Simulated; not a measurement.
# ErRhNi4Si2, PBE: a self-consistent calculation at fixed positions

Program: an electronic-structure code (development build), plane waves with its own PAW datasets. The cell is a known structure type with other elements put in, at an estimated volume. It was generated, and needn't be a real material.

## Input

Lengths are in Å, energies in eV and positions fractional. Keys for the starting density, mixing and convergence are left out.

```yaml
crystal:
  lattice:
    - [3.95268275, 0.0, 0.0]
    - [0.0, 3.95268275, 0.0]
    - [0.0, 0.0, 7.84573456]
  atoms:
    - { symbol: Er, position: [0.0, 0.0, 0.5], spin: 3.0 }
    - { symbol: Rh, position: [0.0, 0.0, 0.0], spin: -1.0 }
    - { symbol: Ni, position: [0.0, 0.5, 0.168], spin: 2.0 }
    - { symbol: Ni, position: [0.5, 0.0, 0.168], spin: -2.0 }
    - { symbol: Ni, position: [0.0, 0.5, 0.832], spin: 2.0 }
    - { symbol: Ni, position: [0.5, 0.0, 0.832], spin: -2.0 }
    - { symbol: Si, position: [0.5, 0.5, 0.3574] }
    - { symbol: Si, position: [0.5, 0.5, 0.6426] }
kpoints:
  mp_grid: { grid: [5, 5, 3], shift: [0.5, 0.5, 0.0] }
magnetization:
  spin_polarized: true
scf:
  occupations: { method: gaussian, width: 0.0138 }
hamiltonian:
  pseudopotentials: { kind: paw }
  xc: pbe
basis:
  ecutwfc: 420
```

## Result

- Free energy: -43121.5307 eV per cell, -5390.1913 eV per atom (its zero depends on the PAW datasets)
- Energy extrapolated to zero smearing: -43121.5302 eV per cell
- Valence electrons: 119
- k-points at the start of the run: 18
- Spin: collinear
- Total spin moment of the cell: about 2.2 μB

Electrons near each atom are the smooth valence density's integral over a sphere (radii in Å: Er 1.40, Rh 1.40, Ni 1.38, Si 1.40). The spheres may overlap, only waves up to 11 Å⁻¹ are summed, and the values aren't ionic charges. The spin moments are the program's own, from other spheres that don't overlap.

| Atom | Electrons | Spin moment, μB |
|---|---|---|
| Er 1 | 19.89 | 2.63 |
| Rh 2 | 16.61 | -0.11 |
| Ni 3 | 17.75 | -0.06 |
| Ni 4 | 17.75 | -0.08 |
| Ni 5 | 17.75 | -0.06 |
| Ni 6 | 17.75 | -0.08 |
| Si 7 | 3.62 | -0.01 |
| Si 8 | 3.62 | -0.01 |

Long-wave Fourier components of the smooth valence density, as its integral over the cell times exp(-iG·r), in electrons:

| h k l | d, Å | Re | Im |
|---|---|---|---|
| 0 0 1 | 7.846 | 25.1 | 0.00 |
| 0 1 0 | 3.953 | 25.8 | 0.00 |
| 1 0 0 | 3.953 | 25.8 | 0.00 |
| 0 0 2 | 3.923 | -2.40 | 0.00 |
| 0 1 1 | 3.530 | -1.89 | 0.00 |
| 0 1 -1 | 3.530 | -1.89 | 0.00 |
| 1 0 1 | 3.530 | -1.89 | 0.00 |
| 1 0 -1 | 3.530 | -1.89 | 0.00 |
| 1 1 0 | 2.795 | -27.0 | 0.00 |
| 1 -1 0 | 2.795 | -27.0 | 0.00 |
| 0 1 2 | 2.784 | 24.0 | 0.00 |
| 0 1 -2 | 2.784 | 24.0 | 0.00 |
| 1 0 2 | 2.784 | 24.0 | 0.00 |
| 1 0 -2 | 2.784 | 24.0 | 0.00 |

This state isn't known to be the ground state. An open f shell has many self-consistent states, and a run often ends in a higher one.
